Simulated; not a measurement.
# Mn2Te2C8, PBE: a self-consistent calculation at fixed positions

Program: an electronic-structure code (development build), plane waves with its own PAW datasets. The cell is a known structure type with other elements put in, then strained and with its atoms displaced. It was generated, and needn't be a real material.

## Input

Lengths are in Å, energies in eV and positions fractional. Keys for the starting density, mixing and convergence are left out.

```yaml
crystal:
  lattice:
    - [-3.371189, 3.861766, 3.515517]
    - [3.376992, -3.848996, 3.508019]
    - [3.298787, 3.780088, -3.502304]
  atoms:
    - { symbol: Mn, position: [0.495782, 0.479056, 0.004809] }
    - { symbol: Mn, position: [0.010414, 0.512941, 0.505856] }
    - { symbol: Te, position: [0.278639, 0.028425, 0.2548] }
    - { symbol: Te, position: [0.735559, 0.0003, 0.755362] }
    - { symbol: C, position: [0.285215, 0.33949, 0.552569] }
    - { symbol: C, position: [0.281392, 0.710775, 0.96158] }
    - { symbol: C, position: [0.723388, 0.290853, 0.061026] }
    - { symbol: C, position: [0.756474, 0.697985, 0.482357] }
    - { symbol: C, position: [0.175136, 0.1916, 0.992203] }
    - { symbol: C, position: [0.703172, 0.183055, 0.502603] }
    - { symbol: C, position: [0.83811, 0.803153, 0.010031] }
    - { symbol: C, position: [0.283876, 0.798572, 0.492978] }
kpoints:
  mp_grid: { grid: [4, 4, 4], shift: [0.5, 0.5, 0.0] }
magnetization:
  spin_polarized: false
scf:
  occupations: { method: fermi_dirac }
  lower_state_search: "off"
hamiltonian:
  pseudopotentials: { kind: paw }
  xc: pbe
basis:
  ecutwfc: 420
```

## Result

- Free energy: -23730.7077 eV per cell, -1977.5590 eV per atom (its zero depends on the PAW datasets)
- Energy extrapolated to zero smearing: -23730.4775 eV per cell
- Valence electrons: 94
- k-points at the start of the run: 32
- Spin: not polarised

Electrons near each atom are the smooth valence density's integral over a sphere (radii in Å: Mn 1.40, Te 1.40, C 1.06). The spheres may overlap, only waves up to 11 Å⁻¹ are summed, and the values aren't ionic charges.

| Atom | Electrons |
|---|---|
| Mn 1 | 14.30 |
| Mn 2 | 14.42 |
| Te 3 | 14.43 |
| Te 4 | 14.43 |
| C 5 | 3.42 |
| C 6 | 3.38 |
| C 7 | 3.46 |
| C 8 | 3.43 |
| C 9 | 3.36 |
| C 10 | 3.34 |
| C 11 | 3.24 |
| C 12 | 3.34 |

Long-wave Fourier components of the smooth valence density, as its integral over the cell times exp(-iG·r), in electrons:

| h k l | d, Å | Re | Im |
|---|---|---|---|
| 1 0 0 | 5.180 | -3.68 | -1.17 |
| 0 1 -1 | 5.162 | 3.71 | -2.88 |
| 1 -1 0 | 5.077 | -1.13 | -1.90 |
| 0 0 1 | 4.978 | -0.12 | 0.20 |
| 0 1 0 | 4.843 | -0.53 | -2.40 |
| 1 0 -1 | 4.834 | -0.10 | -0.88 |
| 1 -1 1 | 3.820 | 1.22 | -1.34 |
| 1 1 -1 | 3.512 | 44.8 | -1.96 |
| 1 -1 -1 | 3.337 | 43.9 | 0.23 |
| 2 -1 0 | 3.022 | -31.7 | 0.76 |
| 1 -2 1 | 3.017 | -31.9 | -0.13 |
| 1 0 1 | 2.982 | -33.4 | 2.02 |
| 0 1 -2 | 2.973 | -34.1 | -1.15 |
| 2 0 -1 | 2.890 | -2.69 | 1.71 |

This state isn't known to be the ground state.
